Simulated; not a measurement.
# Mg2Cu4O6, PBE +U: a self-consistent calculation at fixed positions

Program: an electronic-structure code (development build), plane waves with its own PAW datasets. The cell is strained, with displaced atoms. It was generated, and needn't be a real material.

## Input

Lengths are in Å, energies in eV and positions fractional. Keys for the starting density, mixing and convergence are left out.

```yaml
crystal:
  lattice:
    - [3.9422, 0.004409, 0.022863]
    - [0.010307, 9.418749, -0.146207]
    - [0.018233, -0.049882, 3.153768]
  atoms:
    - { symbol: Mg, position: [0.248781, 0.255869, 0.403551] }
    - { symbol: Mg, position: [0.750722, 0.752143, 0.635306] }
    - { symbol: Cu, position: [0.755119, 0.08756, 0.810506], spin: 1.0 }
    - { symbol: Cu, position: [0.743834, 0.409938, 0.819911], spin: 1.0 }
    - { symbol: Cu, position: [0.252662, 0.917786, 0.199927], spin: 1.0 }
    - { symbol: Cu, position: [0.255405, 0.595991, 0.169674], spin: 1.0 }
    - { symbol: O, position: [0.750821, 0.251904, 0.455689] }
    - { symbol: O, position: [0.23135, 0.74887, 0.53002] }
    - { symbol: O, position: [0.240897, 0.088384, 0.880144] }
    - { symbol: O, position: [0.229579, 0.417696, 0.87553] }
    - { symbol: O, position: [0.762588, 0.911076, 0.129694] }
    - { symbol: O, position: [0.760352, 0.595246, 0.131731] }
kpoints:
  mp_grid: { grid: [5, 2, 6], shift: [0.5, 0.5, 0.5] }
magnetization:
  spin_polarized: true
scf:
  occupations: { method: fermi_dirac }
hamiltonian:
  pseudopotentials: { kind: paw }
  xc: pbe
  hubbard:
    projectors: all-electron-ortho-atomic
    sites: [{ species: Cu, l: d, u_eff: 5.44 }]
basis:
  ecutwfc: 420
```

## Result

- Free energy: -33747.8533 eV per cell, -2812.3211 eV per atom (its zero depends on the PAW datasets)
- Energy extrapolated to zero smearing: -33747.8320 eV per cell
- Valence electrons: 132
- k-points at the start of the run: 30
- Spin: collinear
- Total spin moment of the cell: about 3.9 μB

Electrons near each atom are the smooth valence density's integral over a sphere (radii in Å: Mg 1.40, Cu 1.40, O 0.95). The spheres may overlap, only waves up to 11 Å⁻¹ are summed, and the values aren't ionic charges. The spin moments are the program's own, from other spheres that don't overlap.

| Atom | Electrons | Spin moment, μB |
|---|---|---|
| Mg 1 | 9.67 | 0.00 |
| Mg 2 | 9.71 | 0.00 |
| Cu 3 | 19.03 | 0.62 |
| Cu 4 | 19.18 | 0.62 |
| Cu 5 | 19.09 | 0.63 |
| Cu 6 | 19.39 | 0.62 |
| O 7 | 5.79 | 0.16 |
| O 8 | 5.81 | 0.16 |
| O 9 | 5.73 | 0.21 |
| O 10 | 5.74 | 0.20 |
| O 11 | 5.73 | 0.22 |
| O 12 | 5.73 | 0.21 |

Long-wave Fourier components of the smooth valence density, as its integral over the cell times exp(-iG·r), in electrons:

| h k l | d, Å | Re | Im |
|---|---|---|---|
| 0 1 0 | 9.415 | 0.67 | 0.48 |
| 0 2 0 | 4.708 | 11.2 | -0.51 |
| 1 0 0 | 3.942 | 1.52 | 0.08 |
| 1 1 0 | 3.639 | 18.0 | 0.04 |
| 1 -1 0 | 3.633 | -16.2 | -0.16 |
| 0 0 1 | 3.152 | 16.6 | 0.69 |
| 0 3 0 | 3.138 | 5.28 | -0.44 |
| 1 2 0 | 3.026 | -1.45 | -0.95 |
| 1 -2 0 | 3.019 | 0.83 | -0.23 |
| 0 1 -1 | 3.018 | -25.4 | 2.26 |
| 0 1 1 | 2.962 | 21.0 | 0.09 |
| 0 2 -1 | 2.658 | 32.0 | -2.12 |
| 0 2 1 | 2.582 | 31.8 | -3.02 |
| 1 0 1 | 2.476 | -43.8 | 1.58 |

This state isn't known to be the ground state.
